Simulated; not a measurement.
# NaHCs2Cl6, r2SCAN: a self-consistent calculation at fixed positions

Program: an electronic-structure code (development build), plane waves with its own PAW datasets. The cell is a known structure type with other elements put in, at an estimated volume. It was generated, and needn't be a real material.

## Input

Lengths are in Å, energies in eV and positions fractional. Keys for the starting density, mixing and convergence are left out.

```yaml
crystal:
  lattice:
    - [0.0, 5.199529, 5.199529]
    - [5.199529, 0.0, 5.199529]
    - [5.199529, 5.199529, 0.0]
  atoms:
    - { symbol: Na, position: [0.0, 0.0, 0.0] }
    - { symbol: H, position: [0.5, 0.5, 0.5] }
    - { symbol: Cs, position: [0.25, 0.25, 0.25] }
    - { symbol: Cs, position: [0.75, 0.75, 0.75] }
    - { symbol: Cl, position: [0.7477, 0.2523, 0.2523] }
    - { symbol: Cl, position: [0.2523, 0.7477, 0.2523] }
    - { symbol: Cl, position: [0.2523, 0.7477, 0.7477] }
    - { symbol: Cl, position: [0.7477, 0.2523, 0.7477] }
    - { symbol: Cl, position: [0.2523, 0.2523, 0.7477] }
    - { symbol: Cl, position: [0.7477, 0.7477, 0.2523] }
kpoints:
  mp_grid: { grid: [3, 3, 3], shift: [0.0, 0.0, 0.0] }
magnetization:
  spin_polarized: false
scf:
  occupations: { method: fermi_dirac, width: 0.0312 }
  lower_state_search: "off"
hamiltonian:
  pseudopotentials: { kind: paw }
  xc: r2scan
basis:
  ecutwfc: 500
```

## Result

- Free energy: -19387.2273 eV per cell, -1938.7227 eV per atom (its zero depends on the PAW datasets)
- Energy extrapolated to zero smearing: -19387.1870 eV per cell
- Valence electrons: 70
- k-points at the start of the run: 4
- Spin: not polarised

Electrons near each atom are the smooth valence density's integral over a sphere (radii in Å: Na 1.40, H 0.66, Cs 1.40, Cl 1.28). The spheres may overlap, only waves up to 11 Å⁻¹ are summed, and the values aren't ionic charges.

| Atom | Electrons |
|---|---|
| Na 1 | 8.44 |
| H 2 | 0.27 |
| Cs 3 | 6.68 |
| Cs 4 | 6.68 |
| Cl 5 | 6.07 |
| Cl 6 | 6.07 |
| Cl 7 | 6.07 |
| Cl 8 | 6.07 |
| Cl 9 | 6.07 |
| Cl 10 | 6.07 |

Long-wave Fourier components of the smooth valence density, as its integral over the cell times exp(-iG·r), in electrons:

| h k l | d, Å | Re | Im |
|---|---|---|---|
| 0 0 1 | 6.004 | 6.80 | 0.00 |
| 0 1 0 | 6.004 | 6.80 | 0.00 |
| 1 0 0 | 6.004 | 6.80 | 0.00 |
| 1 1 1 | 6.004 | 6.80 | 0.00 |
| 0 1 1 | 5.199 | 7.86 | 0.00 |
| 1 0 1 | 5.199 | 7.86 | 0.00 |
| 1 1 0 | 5.199 | 7.86 | 0.00 |
| 1 2 1 | 3.677 | 7.15 | 0.00 |
| 2 1 1 | 3.677 | 7.15 | 0.00 |
| 0 1 -1 | 3.677 | 7.15 | 0.00 |
| 1 0 -1 | 3.677 | 7.15 | 0.00 |
| 1 1 2 | 3.677 | 7.15 | 0.00 |
| 1 -1 0 | 3.677 | 7.15 | 0.00 |
| 0 1 2 | 3.135 | 6.45 | 0.00 |

This state isn't known to be the ground state.
